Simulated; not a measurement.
# Ga2Si2O6, PBE: a self-consistent calculation at fixed positions

Program: an electronic-structure code (development build), plane waves with its own PAW datasets. The cell is a known structure type with other elements put in, at an estimated volume. It was generated, and needn't be a real material.

## Input

Lengths are in Å, energies in eV and positions fractional. Keys for the starting density, mixing and convergence are left out.

```yaml
crystal:
  lattice:
    - [2.406162, 4.167587, 0.0]
    - [-2.406162, 4.167587, 0.0]
    - [0.0, -2.778392, 4.983029]
  atoms:
    - { symbol: Ga, position: [0.0, 0.0, 0.0] }
    - { symbol: Ga, position: [0.5, 0.5, 0.5] }
    - { symbol: Si, position: [0.25, 0.25, 0.75] }
    - { symbol: Si, position: [0.75, 0.75, 0.25] }
    - { symbol: O, position: [0.55172, 0.94828, 0.75] }
    - { symbol: O, position: [0.25, 0.55172, 0.75] }
    - { symbol: O, position: [0.94828, 0.25, 0.75] }
    - { symbol: O, position: [0.44828, 0.05172, 0.25] }
    - { symbol: O, position: [0.75, 0.44828, 0.25] }
    - { symbol: O, position: [0.05172, 0.75, 0.25] }
kpoints:
  mp_grid: { grid: [5, 5, 4], shift: [0.0, 0.0, 0.0] }
magnetization:
  spin_polarized: false
scf:
  occupations: { method: fermi_dirac, width: 0.0408 }
  lower_state_search: "off"
hamiltonian:
  pseudopotentials: { kind: paw }
  xc: pbe
basis:
  ecutwfc: 420
```

## Result

- Free energy: -12239.1696 eV per cell, -1223.9170 eV per atom (its zero depends on the PAW datasets)
- Energy extrapolated to zero smearing: -12239.1553 eV per cell
- Valence electrons: 70
- k-points at the start of the run: 33
- Spin: not polarised

Electrons near each atom are the smooth valence density's integral over a sphere (radii in Å: Ga 1.40, Si 1.40, O 0.95). The spheres may overlap, only waves up to 11 Å⁻¹ are summed, and the values aren't ionic charges.

| Atom | Electrons |
|---|---|
| Ga 1 | 12.37 |
| Ga 2 | 12.37 |
| Si 3 | 8.90 |
| Si 4 | 8.90 |
| O 5 | 5.99 |
| O 6 | 5.99 |
| O 7 | 5.99 |
| O 8 | 5.99 |
| O 9 | 5.99 |
| O 10 | 5.99 |

Long-wave Fourier components of the smooth valence density, as its integral over the cell times exp(-iG·r), in electrons:

| h k l | d, Å | Re | Im |
|---|---|---|---|
| 0 1 -1 | 3.640 | 13.1 | 0.00 |
| 1 1 0 | 3.640 | 13.1 | 0.00 |
| 1 0 -1 | 3.640 | 13.1 | 0.00 |
| 0 1 1 | 2.782 | 22.1 | 0.00 |
| 1 0 1 | 2.782 | 22.1 | 0.00 |
| 1 1 -2 | 2.782 | 22.1 | 0.00 |
| 0 0 2 | 2.491 | -8.71 | 0.00 |
| 1 2 -1 | 2.406 | 5.67 | 0.00 |
| 1 -1 0 | 2.406 | 5.67 | 0.00 |
| 2 1 -1 | 2.406 | 5.67 | 0.00 |
| 1 2 -2 | 2.167 | 17.1 | 0.00 |
| 1 2 0 | 2.167 | -17.1 | 0.00 |
| 2 1 -2 | 2.167 | -17.1 | 0.00 |
| 1 -1 1 | 2.167 | -17.1 | 0.00 |

This state isn't known to be the ground state.
